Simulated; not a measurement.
# Lu2Os4, r2SCAN: a self-consistent calculation at fixed positions

Program: an electronic-structure code (development build), plane waves with its own PAW datasets. The cell is a known structure type with other elements put in, at an estimated volume. It was generated, and needn't be a real material.

## Input

Lengths are in Å, energies in eV and positions fractional. Keys for the starting density, mixing and convergence are left out.

```yaml
crystal:
  lattice:
    - [0.0, 3.812821, 3.812821]
    - [3.812821, 0.0, 3.812821]
    - [3.812821, 3.812821, 0.0]
  atoms:
    - { symbol: Lu, position: [0.0, 0.0, 0.0] }
    - { symbol: Lu, position: [0.25, 0.25, 0.25] }
    - { symbol: Os, position: [0.625, 0.625, 0.625] }
    - { symbol: Os, position: [0.125, 0.625, 0.625] }
    - { symbol: Os, position: [0.625, 0.625, 0.125] }
    - { symbol: Os, position: [0.625, 0.125, 0.625] }
kpoints:
  mp_grid: { grid: [4, 4, 4], shift: [0.0, 0.0, 0.0] }
magnetization:
  spin_polarized: false
scf:
  occupations: { method: fermi_dirac }
  lower_state_search: "off"
hamiltonian:
  pseudopotentials: { kind: paw }
  xc: r2scan
basis:
  ecutwfc: 500
```

## Result

- Free energy: -75079.8109 eV per cell, -12513.3018 eV per atom (its zero depends on the PAW datasets)
- Energy extrapolated to zero smearing: -75079.6977 eV per cell
- Valence electrons: 114
- k-points at the start of the run: 8
- Spin: not polarised

Electrons near each atom are the smooth valence density's integral over a sphere (radii in Å: Lu 1.40, Os 1.40). The spheres may overlap, only waves up to 11 Å⁻¹ are summed, and the values aren't ionic charges.

| Atom | Electrons |
|---|---|
| Lu 1 | 22.88 |
| Lu 2 | 22.88 |
| Os 3 | 14.92 |
| Os 4 | 14.92 |
| Os 5 | 14.92 |
| Os 6 | 14.92 |

Long-wave Fourier components of the smooth valence density, as the integral over the cell of the density times exp(-iG·r), in electrons:

| h k l | d, Å | Re | Im |
|---|---|---|---|
| 0 0 1 | 4.403 | 3.33 | -3.33 |
| 0 1 0 | 4.403 | 3.33 | -3.33 |
| 1 0 0 | 4.403 | 3.33 | -3.33 |
| 1 1 1 | 4.403 | 3.33 | 3.33 |
| 0 1 -1 | 2.696 | 32.0 | 0.00 |
| 1 0 -1 | 2.696 | 32.0 | 0.00 |
| 1 1 2 | 2.696 | 32.0 | 0.00 |
| 1 -1 0 | 2.696 | 32.0 | 0.00 |
| 1 2 1 | 2.696 | 32.0 | 0.00 |
| 2 1 1 | 2.696 | 32.0 | 0.00 |
| 0 1 2 | 2.299 | 23.4 | 23.4 |
| 0 2 1 | 2.299 | 23.4 | 23.4 |
| 1 0 2 | 2.299 | 23.4 | 23.4 |
| 1 1 -1 | 2.299 | 23.4 | -23.4 |

This state isn't known to be the ground state.
